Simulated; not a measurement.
# N4Ti4I4, PBE: a self-consistent calculation at fixed positions

Program: an electronic-structure code (development build), plane waves with its own PAW datasets. The cell is a slab in vacuum. It was generated, and needn't be a real material.

## Input

Lengths are in Å, energies in eV and positions fractional. Keys for the starting density, mixing and convergence are left out.

```yaml
crystal:
  lattice:
    - [3.560696, 0.0, 0.0]
    - [0.002739, -3.994257, 0.0]
    - [0.0, 0.0, 32.17331955]
  atoms:
    - { symbol: "N", position: [0.963, 0.019687, 0.35225047] }
    - { symbol: "N", position: [0.972125, 0.043649, 0.63296644] }
    - { symbol: "N", position: [0.513406, 0.442857, 0.37253302] }
    - { symbol: "N", position: [0.508631, 0.471366, 0.65098555] }
    - { symbol: Ti, position: [0.460619, 0.970543, 0.38398424] }
    - { symbol: Ti, position: [0.485681, 0.978951, 0.66255776] }
    - { symbol: Ti, position: [0.990602, 0.464667, 0.33421926] }
    - { symbol: Ti, position: [0.032082, 0.529646, 0.62152359] }
    - { symbol: I, position: [0.95869, 0.038856, 0.44053768] }
    - { symbol: I, position: [0.934362, 0.939556, 0.73580594] }
    - { symbol: I, position: [0.487603, 0.419319, 0.26419406] }
    - { symbol: I, position: [0.520521, 0.493658, 0.55839575] }
kpoints:
  mp_grid: { grid: [5, 5, 1], shift: [0.5, 0.0, 0.0] }
magnetization:
  spin_polarized: false
scf:
  occupations: { method: fermi_dirac, width: 0.0398 }
  lower_state_search: "off"
hamiltonian:
  pseudopotentials: { kind: paw }
  xc: pbe
efield:
  axis: 3
  dipole_correction: true
  amplitude: 0.171
basis:
  ecutwfc: 420
```

## Result

- Free energy: -41597.8308 eV per cell, -3466.4859 eV per atom (its zero depends on the PAW datasets)
- Energy extrapolated to zero smearing: -41597.8300 eV per cell
- Valence electrons: 136
- k-points at the start of the run: 13
- Spin: not polarised

Electrons near each atom are the smooth valence density's integral over a sphere (radii in Å: N 1.02, Ti 1.40, I 1.40). The spheres may overlap, only waves up to 11 Å⁻¹ are summed, and the values aren't ionic charges.

| Atom | Electrons |
|---|---|
| N 1 | 4.95 |
| N 2 | 4.95 |
| N 3 | 4.88 |
| N 4 | 4.97 |
| Ti 5 | 11.60 |
| Ti 6 | 11.38 |
| Ti 7 | 11.21 |
| Ti 8 | 11.55 |
| I 9 | 15.26 |
| I 10 | 15.08 |
| I 11 | 15.12 |
| I 12 | 15.18 |

Long-wave Fourier components of the smooth valence density, as the integral over the cell of the density times exp(-iG·r), in electrons:

| h k l | d, Å | Re | Im |
|---|---|---|---|
| 0 0 1 | 32.173 | -77.0 | 0.23 |
| 0 0 2 | 16.087 | -21.1 | -0.04 |
| 0 0 3 | 10.724 | 47.7 | -0.84 |
| 0 0 4 | 8.043 | -18.8 | 2.02 |
| 0 0 5 | 6.435 | 9.28 | -2.26 |
| 0 0 6 | 5.362 | -17.7 | 0.63 |
| 0 0 7 | 4.596 | 2.84 | 2.38 |
| 0 0 8 | 4.022 | 14.7 | -4.80 |
| 0 1 0 | 3.994 | 0.61 | -6.29 |
| 0 1 1 | 3.964 | -14.3 | 19.3 |
| 0 1 -1 | 3.964 | 13.9 | -11.6 |
| 0 1 2 | 3.877 | 6.07 | 14.3 |
| 0 1 -2 | 3.877 | -6.70 | -14.1 |
| 0 1 3 | 3.743 | 7.60 | -52.4 |

This state isn't known to be the ground state.
